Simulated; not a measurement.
# S2Y2O, r2SCAN: a self-consistent calculation at fixed positions

Program: an electronic-structure code (development build), plane waves with its own PAW datasets. The cell is a known structure type with other elements put in, then strained and with its atoms displaced. It was generated, and needn't be a real material.

## Input

Lengths are in Å, energies in eV and positions fractional. Keys for the starting density, mixing and convergence are left out.

```yaml
crystal:
  lattice:
    - [2.105557, 3.638866, 0.045609]
    - [-2.021374, 3.590263, 0.050481]
    - [-0.007992, 0.091016, 6.783721]
  atoms:
    - { symbol: S, position: [0.33264, 0.308937, 0.59999] }
    - { symbol: S, position: [0.682637, 0.673871, 0.388779] }
    - { symbol: "Y", position: [0.309241, 0.370352, 0.220122] }
    - { symbol: "Y", position: [0.657499, 0.665082, 0.762182] }
    - { symbol: O, position: [0.991826, 0.013081, 0.004452] }
kpoints:
  mp_grid: { grid: [5, 5, 3], shift: [0.0, 0.0, 0.5] }
magnetization:
  spin_polarized: false
scf:
  occupations: { method: fermi_dirac }
  lower_state_search: "off"
hamiltonian:
  pseudopotentials: { kind: paw }
  xc: r2scan
basis:
  ecutwfc: 500
```

## Result

- Free energy: -10107.2976 eV per cell, -2021.4595 eV per atom (its zero depends on the PAW datasets)
- Energy extrapolated to zero smearing: -10107.2976 eV per cell
- Valence electrons: 40
- k-points at the start of the run: 38
- Spin: not polarised

Electrons near each atom are the smooth valence density's integral over a sphere (radii in Å: S 1.32, Y 1.40, O 0.95). The spheres may overlap, only waves up to 11 Å⁻¹ are summed, and the values aren't ionic charges.

| Atom | Electrons |
|---|---|
| S 1 | 5.63 |
| S 2 | 5.64 |
| Y 3 | 8.85 |
| Y 4 | 8.89 |
| O 5 | 5.51 |

Long-wave Fourier components of the smooth valence density, as its integral over the cell times exp(-iG·r), in electrons:

| h k l | d, Å | Re | Im |
|---|---|---|---|
| 0 0 1 | 6.782 | -0.11 | -0.33 |
| 1 0 0 | 3.620 | -3.83 | -0.17 |
| 1 1 0 | 3.613 | -4.77 | -0.16 |
| 0 1 0 | 3.547 | -5.18 | 0.25 |
| 0 0 2 | 3.391 | -5.21 | -1.45 |
| 1 1 1 | 3.225 | 14.3 | 0.18 |
| 1 0 1 | 3.208 | -0.09 | -1.67 |
| 1 0 -1 | 3.179 | 12.7 | 0.93 |
| 0 1 1 | 3.164 | 0.38 | 0.49 |
| 1 1 -1 | 3.154 | 0.06 | 0.48 |
| 0 1 -1 | 3.123 | 11.0 | -1.60 |
| 1 1 2 | 2.506 | 11.7 | 0.41 |
| 1 0 2 | 2.488 | 2.12 | 0.31 |
| 0 1 2 | 2.470 | 3.45 | -0.97 |

This state isn't known to be the ground state.
